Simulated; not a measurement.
# Cs2Se4N4C4, a composed functional: a self-consistent calculation at fixed positions

Program: an electronic-structure code (development build), plane waves with its own PAW datasets. The cell is disordered. It was generated, and needn't be a real material.

## Input

Lengths are in Å, energies in eV and positions fractional. Keys for the starting density, mixing and convergence are left out.

```yaml
crystal:
  lattice:
    - [6.37847, 0.53943, 0.320864]
    - [-0.559879, 6.608213, -0.729884]
    - [0.225377, -0.693696, 8.010523]
  atoms:
    - { symbol: Cs, position: [0.427727, 0.586918, 0.700552] }
    - { symbol: Cs, position: [0.174689, 0.471685, 0.194604] }
    - { symbol: Se, position: [0.974009, 0.831549, 0.570931] }
    - { symbol: Se, position: [0.417053, 0.955612, 0.426868] }
    - { symbol: Se, position: [0.373537, 0.95477, 0.089745] }
    - { symbol: Se, position: [0.647648, 0.23625, 0.948993] }
    - { symbol: "N", position: [0.648454, 0.027864, 0.660466] }
    - { symbol: "N", position: [0.833103, 0.596199, 0.936121] }
    - { symbol: "N", position: [0.148776, 0.165986, 0.608233] }
    - { symbol: "N", position: [0.981608, 0.056965, 0.960933] }
    - { symbol: C, position: [0.676672, 0.543111, 0.322102] }
    - { symbol: C, position: [0.290574, 0.127319, 0.836432] }
    - { symbol: C, position: [0.686861, 0.80917, 0.195805] }
    - { symbol: C, position: [0.854659, 0.310083, 0.690444] }
kpoints:
  mp_grid: { grid: [3, 3, 3], shift: [0.5, 0.5, 0.0] }
magnetization:
  spin_polarized: false
scf:
  occupations: { method: fermi_dirac }
  lower_state_search: "off"
hamiltonian:
  pseudopotentials: { kind: paw }
  xc: { exchange: { slater: 0.12, pbe: 0.88 }, correlation: lda }
basis:
  ecutwfc: 420
```

## Result

- Free energy: -35920.7432 eV per cell, -2565.7674 eV per atom (its zero depends on the PAW datasets)
- Energy extrapolated to zero smearing: -35920.5254 eV per cell
- Valence electrons: 118
- k-points at the start of the run: 14
- Spin: not polarised

Electrons near each atom are the smooth valence density's integral over a sphere (radii in Å: Cs 1.40, Se 1.40, N 1.02, C 1.06). The spheres may overlap, only waves up to 11 Å⁻¹ are summed, and the values aren't ionic charges.

| Atom | Electrons |
|---|---|
| Cs 1 | 6.71 |
| Cs 2 | 6.71 |
| Se 3 | 14.54 |
| Se 4 | 14.64 |
| Se 5 | 14.73 |
| Se 6 | 14.56 |
| N 7 | 4.28 |
| N 8 | 4.18 |
| N 9 | 4.30 |
| N 10 | 4.19 |
| C 11 | 3.01 |
| C 12 | 3.03 |
| C 13 | 3.01 |
| C 14 | 2.97 |

Long-wave Fourier components of the smooth valence density, as its integral over the cell times exp(-iG·r), in electrons:

| h k l | d, Å | Re | Im |
|---|---|---|---|
| 0 0 1 | 7.867 | 3.20 | 6.33 |
| 0 1 0 | 6.541 | 30.0 | 3.39 |
| 1 0 0 | 6.393 | -14.8 | -2.28 |
| 0 1 -1 | 5.601 | -16.0 | -19.0 |
| 1 0 1 | 5.143 | -21.9 | 18.2 |
| 1 0 -1 | 4.798 | 1.41 | -3.92 |
| 0 1 1 | 4.604 | 3.62 | -21.6 |
| 1 1 0 | 4.591 | -5.88 | -6.30 |
| 1 -1 0 | 4.553 | -17.7 | -18.2 |
| 1 -1 1 | 4.306 | -11.2 | 8.26 |
| 1 1 -1 | 4.125 | 17.6 | -20.5 |
| 0 0 2 | 3.933 | 21.6 | -10.8 |
| 1 1 1 | 3.823 | -7.64 | 13.9 |
| 0 1 -2 | 3.709 | 10.4 | 6.07 |

This state isn't known to be the ground state.
